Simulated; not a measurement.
# Bi2Cd2I2Se4, PBE: a self-consistent calculation at fixed positions

Program: an electronic-structure code (development build), plane waves with its own PAW datasets. The cell matches entry 4001496 of the Crystallography Open Database, at 1.036 times its volume per atom.

## Input

Lengths are in Å, energies in eV and positions fractional. Keys for the starting density, mixing and convergence are left out.

```yaml
crystal:
  lattice:
    - [0.0, 4.241067, 0.0]
    - [6.909439, -2.120534, 0.0]
    - [0.158382, 0.0, -10.311094]
  atoms:
    - { symbol: Bi, position: [0.28679, 0.57358, 0.31286] }
    - { symbol: Bi, position: [0.71321, 0.42642, 0.68714] }
    - { symbol: Cd, position: [0.0, 0.0, 0.5] }
    - { symbol: Cd, position: [0.0, 0.0, 0.0] }
    - { symbol: I, position: [0.36088, 0.72176, 0.9234] }
    - { symbol: I, position: [0.63912, 0.27824, 0.0766] }
    - { symbol: Se, position: [0.92128, 0.84256, 0.25835] }
    - { symbol: Se, position: [0.07872, 0.15744, 0.74165] }
    - { symbol: Se, position: [0.35803, 0.71606, 0.55798] }
    - { symbol: Se, position: [0.64197, 0.28394, 0.44202] }
kpoints:
  mp_grid: { grid: [5, 3, 2], shift: [0.0, 0.0, 0.0] }
magnetization:
  spin_polarized: false
scf:
  occupations: { method: gaussian, width: 0.1952 }
  lower_state_search: "off"
hamiltonian:
  pseudopotentials: { kind: paw }
  xc: pbe
basis:
  ecutwfc: 420
```

## Result

- Free energy: -78208.8079 eV per cell, -7820.8808 eV per atom (its zero depends on the PAW datasets)
- Energy extrapolated to zero smearing: -78208.8079 eV per cell
- Valence electrons: 168
- k-points at the start of the run: 16
- Spin: not polarised

Electrons near each atom are the smooth valence density's integral over a sphere (radii in Å: Bi 1.40, Cd 1.40, I 1.40, Se 1.40). The spheres may overlap, only waves up to 11 Å⁻¹ are summed, and the values aren't ionic charges.

| Atom | Electrons |
|---|---|
| Bi 1 | 12.64 |
| Bi 2 | 12.64 |
| Cd 3 | 18.60 |
| Cd 4 | 18.57 |
| I 5 | 15.08 |
| I 6 | 15.08 |
| Se 7 | 14.96 |
| Se 8 | 14.96 |
| Se 9 | 14.95 |
| Se 10 | 14.95 |

Long-wave Fourier components of the smooth valence density, as its integral over the cell times exp(-iG·r), in electrons:

| h k l | d, Å | Re | Im |
|---|---|---|---|
| 0 0 1 | 10.311 | -12.5 | 0.00 |
| 0 1 0 | 6.909 | 18.0 | 0.00 |
| 0 1 1 | 5.781 | 19.2 | 0.00 |
| 0 1 -1 | 5.699 | -1.97 | 0.00 |
| 0 0 2 | 5.155 | 27.1 | 0.00 |
| 0 1 2 | 4.163 | 11.5 | 0.00 |
| 0 1 -2 | 4.102 | 36.2 | 0.00 |
| 1 -1 0 | 4.054 | 17.2 | 0.00 |
| 1 0 0 | 4.054 | 17.2 | 0.00 |
| 1 0 1 | 3.779 | 11.2 | 0.00 |
| 1 -1 -1 | 3.779 | 11.2 | 0.00 |
| 1 -1 1 | 3.767 | -8.51 | 0.00 |
| 1 0 -1 | 3.767 | -8.51 | 0.00 |
| 0 2 0 | 3.454 | -12.2 | 0.00 |

This state isn't known to be the ground state.
